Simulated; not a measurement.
# Ba3ReO, a composed functional: a self-consistent calculation at fixed positions

Program: an electronic-structure code (development build), plane waves with its own PAW datasets. The cell is a known structure type with other elements put in, at an estimated volume. It was generated, and needn't be a real material.

## Input

Lengths are in Å, energies in eV and positions fractional. Keys for the starting density, mixing and convergence are left out.

```yaml
crystal:
  lattice:
    - [5.363115, 0.0, 0.0]
    - [0.0, 5.363115, 0.0]
    - [0.0, 0.0, 5.363115]
  atoms:
    - { symbol: Ba, position: [0.5, 0.0, 0.0] }
    - { symbol: Ba, position: [0.0, 0.5, 0.0] }
    - { symbol: Ba, position: [0.0, 0.0, 0.5] }
    - { symbol: Re, position: [0.5, 0.5, 0.5], spin: 2.0 }
    - { symbol: O, position: [0.0, 0.0, 0.0] }
kpoints:
  mp_grid: { grid: [4, 4, 4], shift: [0, 0, 0] }
magnetization:
  spin_polarized: true
scf:
  occupations: { method: gaussian, width: 0.0401 }
hamiltonian:
  pseudopotentials: { kind: paw }
  xc:
    exchange: pbe
    correlation: pbe
    exx: { coeff: 0.423, omega: 0.217 }
basis:
  ecutwfc: 420
```

## Result

- Free energy: -29308.7271 eV per cell, -5861.7454 eV per atom (its zero depends on the PAW datasets)
- Energy extrapolated to zero smearing: -29308.7265 eV per cell
- Valence electrons: 51
- k-points at the start of the run: 10
- Spin: collinear
- Total spin moment of the cell: about 6.1 μB

Electrons near each atom are the smooth valence density's integral over a sphere (radii in Å: Ba 1.40, Re 1.40, O 0.95). The spheres may overlap, only waves up to 11 Å⁻¹ are summed, and the values aren't ionic charges. The spin moments are the program's own, from other spheres that don't overlap.

| Atom | Electrons | Spin moment, μB |
|---|---|---|
| Ba 1 | 7.40 | 0.06 |
| Ba 2 | 7.40 | 0.06 |
| Ba 3 | 7.40 | 0.06 |
| Re 4 | 13.00 | 4.61 |
| O 5 | 5.69 | 0.00 |

Long-wave Fourier components of the smooth valence density, as its integral over the cell times exp(-iG·r), in electrons:

| h k l | d, Å | Re | Im |
|---|---|---|---|
| 0 0 1 | 5.363 | 0.13 | 0.00 |
| 0 1 0 | 5.363 | 0.13 | 0.00 |
| 1 0 0 | 5.363 | 0.13 | 0.00 |
| 0 1 1 | 3.792 | 10.3 | 0.00 |
| 0 1 -1 | 3.792 | 10.3 | 0.00 |
| 1 0 1 | 3.792 | 10.3 | 0.00 |
| 1 0 -1 | 3.792 | 10.3 | 0.00 |
| 1 1 0 | 3.792 | 10.3 | 0.00 |
| 1 -1 0 | 3.792 | 10.3 | 0.00 |
| 1 1 1 | 3.096 | -14.2 | 0.00 |
| 1 1 -1 | 3.096 | -14.2 | 0.00 |
| 1 -1 1 | 3.096 | -14.2 | 0.00 |
| 1 -1 -1 | 3.096 | -14.2 | 0.00 |
| 0 0 2 | 2.682 | 19.7 | 0.00 |

This state isn't known to be the ground state.
